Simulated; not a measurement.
# Sn6Pr2, PBE: a self-consistent calculation at fixed positions

Program: an electronic-structure code (development build), plane waves with its own PAW datasets. The cell matches entry 1539066 of the Crystallography Open Database, at 0.977 times its volume per atom.

## Input

Lengths are in Å, energies in eV and positions fractional. Keys for the starting density, mixing and convergence are left out.

```yaml
crystal:
  lattice:
    - [4.68772967, 4.68772967, 0.0]
    - [0.0, 4.68772967, 4.68772967]
    - [4.68772967, 0.0, 4.68772967]
  atoms:
    - { symbol: Sn, position: [0.0, 0.5, 0.0] }
    - { symbol: Sn, position: [0.5, 0.0, 0.5] }
    - { symbol: Sn, position: [0.0, 0.0, 0.5] }
    - { symbol: Sn, position: [0.5, 0.5, 0.0] }
    - { symbol: Sn, position: [0.0, 0.5, 0.5] }
    - { symbol: Sn, position: [0.5, 0.0, 0.0] }
    - { symbol: Pr, position: [0.0, 0.0, 0.0], spin: 2.0 }
    - { symbol: Pr, position: [0.5, 0.5, 0.5], spin: -2.0 }
kpoints:
  mp_grid: { grid: [4, 4, 4], shift: [0.0, 0.0, 0.0] }
magnetization:
  spin_polarized: true
scf:
  occupations: { method: fermi_dirac, width: 0.0132 }
hamiltonian:
  pseudopotentials: { kind: paw }
  xc: pbe
basis:
  ecutwfc: 420
```

## Result

- Free energy: -50018.7903 eV per cell, -6252.3488 eV per atom (its zero depends on the PAW datasets)
- Energy extrapolated to zero smearing: -50018.7874 eV per cell
- Valence electrons: 110
- k-points at the start of the run: 36 (the crystal's symmetry wasn't imposed)
- Spin: collinear
- Total spin moment of the cell: about 0.0 μB

Electrons near each atom are the smooth valence density's integral over a sphere (radii in Å: Sn 1.40, Pr 1.40). The spheres may overlap, only waves up to 11 Å⁻¹ are summed, and the values aren't ionic charges. The spin moments are the program's own, from other spheres that don't overlap.

| Atom | Electrons | Spin moment, μB |
|---|---|---|
| Sn 1 | 12.24 | 0.00 |
| Sn 2 | 12.24 | 0.00 |
| Sn 3 | 12.24 | 0.00 |
| Sn 4 | 12.24 | 0.00 |
| Sn 5 | 12.24 | 0.00 |
| Sn 6 | 12.24 | 0.00 |
| Pr 7 | 10.52 | 2.16 |
| Pr 8 | 10.52 | -2.16 |

Long-wave Fourier components of the smooth valence density, as its integral over the cell times exp(-iG·r), in electrons:

| h k l | d, Å | Re | Im |
|---|---|---|---|
| 0 1 1 | 4.688 | -3.96 | 0.00 |
| 1 0 1 | 4.688 | -3.96 | 0.00 |
| 1 1 0 | 4.688 | -3.96 | 0.00 |
| 0 1 -1 | 3.315 | -4.97 | 0.00 |
| 1 0 -1 | 3.315 | -4.97 | 0.00 |
| 1 1 2 | 3.315 | -4.97 | 0.00 |
| 1 -1 0 | 3.315 | -4.97 | 0.00 |
| 1 2 1 | 3.315 | -4.97 | 0.00 |
| 2 1 1 | 3.315 | -4.97 | 0.00 |
| 0 0 2 | 2.707 | 53.9 | 0.00 |
| 0 2 0 | 2.707 | 53.9 | 0.00 |
| 2 0 0 | 2.707 | 53.9 | 0.00 |
| 2 2 2 | 2.707 | 53.9 | 0.00 |
| 0 2 2 | 2.344 | 45.3 | 0.00 |

This state isn't known to be the ground state. An open f shell has many self-consistent states, and a run often ends in a higher one.
